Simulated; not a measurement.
# TeS2Pt2, PBE: a self-consistent calculation at fixed positions

Program: an electronic-structure code (development build), plane waves with its own PAW datasets. The cell is a known structure type with other elements put in, at an estimated volume. It was generated, and needn't be a real material.

## Input

Lengths are in Å, energies in eV and positions fractional. Keys for the starting density, mixing and convergence are left out.

```yaml
crystal:
  lattice:
    - [0.0, 3.901687, 0.0]
    - [3.901687, 0.0, 0.0]
    - [1.950843, 1.950843, -6.167179]
  atoms:
    - { symbol: Te, position: [0.0, 0.0, 0.0] }
    - { symbol: S, position: [0.25, 0.75, 0.5] }
    - { symbol: S, position: [0.75, 0.25, 0.5] }
    - { symbol: Pt, position: [0.33839, 0.33839, 0.32322] }
    - { symbol: Pt, position: [0.66161, 0.66161, 0.67678] }
kpoints:
  mp_grid: { grid: [5, 5, 3], shift: [0.5, 0.5, 0.0] }
magnetization:
  spin_polarized: false
scf:
  occupations: { method: fermi_dirac, width: 0.0965 }
  lower_state_search: "off"
hamiltonian:
  pseudopotentials: { kind: paw }
  xc: pbe
basis:
  ecutwfc: 420
```

## Result

- Free energy: -33826.5380 eV per cell, -6765.3076 eV per atom (its zero depends on the PAW datasets)
- Energy extrapolated to zero smearing: -33826.4887 eV per cell
- Valence electrons: 64
- k-points at the start of the run: 24
- Spin: not polarised

Electrons near each atom are the smooth valence density's integral over a sphere (radii in Å: Te 1.40, S 1.32, Pt 1.40). The spheres may overlap, only waves up to 11 Å⁻¹ are summed, and the values aren't ionic charges.

| Atom | Electrons |
|---|---|
| Te 1 | 13.91 |
| S 2 | 6.10 |
| S 3 | 6.10 |
| Pt 4 | 17.49 |
| Pt 5 | 17.49 |

Long-wave Fourier components of the smooth valence density, as its integral over the cell times exp(-iG·r), in electrons:

| h k l | d, Å | Re | Im |
|---|---|---|---|
| 0 0 1 | 6.167 | -9.87 | 0.00 |
| 0 1 0 | 3.720 | -2.40 | 0.00 |
| 0 1 1 | 3.720 | -2.40 | 0.00 |
| 1 0 0 | 3.720 | -2.40 | 0.00 |
| 1 0 1 | 3.720 | -2.40 | 0.00 |
| 0 0 2 | 3.084 | 1.54 | 0.00 |
| 0 1 2 | 2.830 | 29.2 | 0.00 |
| 1 0 2 | 2.830 | 29.2 | 0.00 |
| 0 1 -1 | 2.830 | 29.2 | 0.00 |
| 1 0 -1 | 2.830 | 29.2 | 0.00 |
| 1 1 1 | 2.759 | 24.2 | 0.00 |
| 1 -1 0 | 2.759 | 24.2 | 0.00 |
| 1 1 2 | 2.518 | 3.37 | 0.00 |
| 1 1 0 | 2.518 | 3.37 | 0.00 |

This state isn't known to be the ground state.
